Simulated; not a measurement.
# Gd4P8, PBE: a self-consistent calculation at fixed positions

Program: an electronic-structure code (development build), plane waves with its own PAW datasets. The cell is a known structure type with other elements put in, then strained and with its atoms displaced. It was generated, and needn't be a real material.

## Input

Lengths are in Å, energies in eV and positions fractional. Keys for the starting density, mixing and convergence are left out.

```yaml
crystal:
  lattice:
    - [6.018395, 3.511196, -0.11689]
    - [-3.984878, 6.974959, -0.214065]
    - [-0.005212, -0.133691, 4.046827]
  atoms:
    - { symbol: Gd, position: [0.002923, 0.003388, 0.009914], spin: 7.0 }
    - { symbol: Gd, position: [0.972344, 0.498415, 0.960291], spin: -7.0 }
    - { symbol: Gd, position: [0.504387, 0.755626, 0.01668], spin: -7.0 }
    - { symbol: Gd, position: [0.498009, 0.222443, 0.98129], spin: 7.0 }
    - { symbol: P, position: [0.176424, 0.239559, 0.562102] }
    - { symbol: P, position: [0.168002, 0.765396, 0.547164] }
    - { symbol: P, position: [0.683308, 0.966272, 0.554436] }
    - { symbol: P, position: [0.690349, 0.489003, 0.426922] }
    - { symbol: P, position: [0.365416, 0.506093, 0.54649] }
    - { symbol: P, position: [0.373027, 0.018807, 0.505186] }
    - { symbol: P, position: [0.818327, 0.241043, 0.469977] }
    - { symbol: P, position: [0.838496, 0.713273, 0.443078] }
kpoints:
  mp_grid: { grid: [3, 3, 5], shift: [0.0, 0.0, 0.0] }
magnetization:
  spin_polarized: true
scf:
  occupations: { method: fermi_dirac }
hamiltonian:
  pseudopotentials: { kind: paw }
  xc: pbe
basis:
  ecutwfc: 420
```

## Result

- Free energy: -43382.2409 eV per cell, -3615.1867 eV per atom (its zero depends on the PAW datasets)
- Energy extrapolated to zero smearing: -43382.1394 eV per cell
- Valence electrons: 112
- k-points at the start of the run: 23
- Spin: collinear
- Total spin moment of the cell: about 0.0 μB

Electrons near each atom are the smooth valence density's integral over a sphere (radii in Å: Gd 1.40, P 1.39). The spheres may overlap, only waves up to 11 Å⁻¹ are summed, and the values aren't ionic charges. The spin moments are the program's own, from other spheres that don't overlap.

| Atom | Electrons | Spin moment, μB |
|---|---|---|
| Gd 1 | 15.76 | 6.83 |
| Gd 2 | 15.83 | -6.80 |
| Gd 3 | 15.80 | -6.82 |
| Gd 4 | 15.88 | 6.78 |
| P 5 | 4.74 | -0.01 |
| P 6 | 4.63 | 0.00 |
| P 7 | 4.92 | -0.01 |
| P 8 | 5.17 | 0.01 |
| P 9 | 4.59 | 0.01 |
| P 10 | 5.00 | -0.01 |
| P 11 | 4.80 | -0.01 |
| P 12 | 5.08 | 0.01 |

Long-wave Fourier components of the smooth valence density, as its integral over the cell times exp(-iG·r), in electrons:

| h k l | d, Å | Re | Im |
|---|---|---|---|
| 0 1 0 | 8.024 | 3.25 | -0.15 |
| 1 0 0 | 6.964 | -1.30 | 4.21 |
| 1 1 0 | 5.279 | -4.15 | -3.99 |
| 1 -1 0 | 5.240 | -2.09 | -3.70 |
| 0 0 1 | 4.041 | 29.1 | 3.59 |
| 0 2 0 | 4.012 | 0.79 | -4.53 |
| 0 1 -1 | 3.690 | -0.37 | 1.70 |
| 1 0 -1 | 3.548 | -2.80 | -0.37 |
| 0 1 1 | 3.533 | 5.61 | -2.11 |
| 1 2 0 | 3.488 | 36.2 | 4.92 |
| 2 0 0 | 3.482 | 37.3 | 4.63 |
| 1 -2 0 | 3.465 | 37.3 | 0.28 |
| 1 0 1 | 3.445 | 3.01 | 2.90 |
| 1 1 -1 | 3.308 | 1.75 | 1.53 |

This state isn't known to be the ground state.
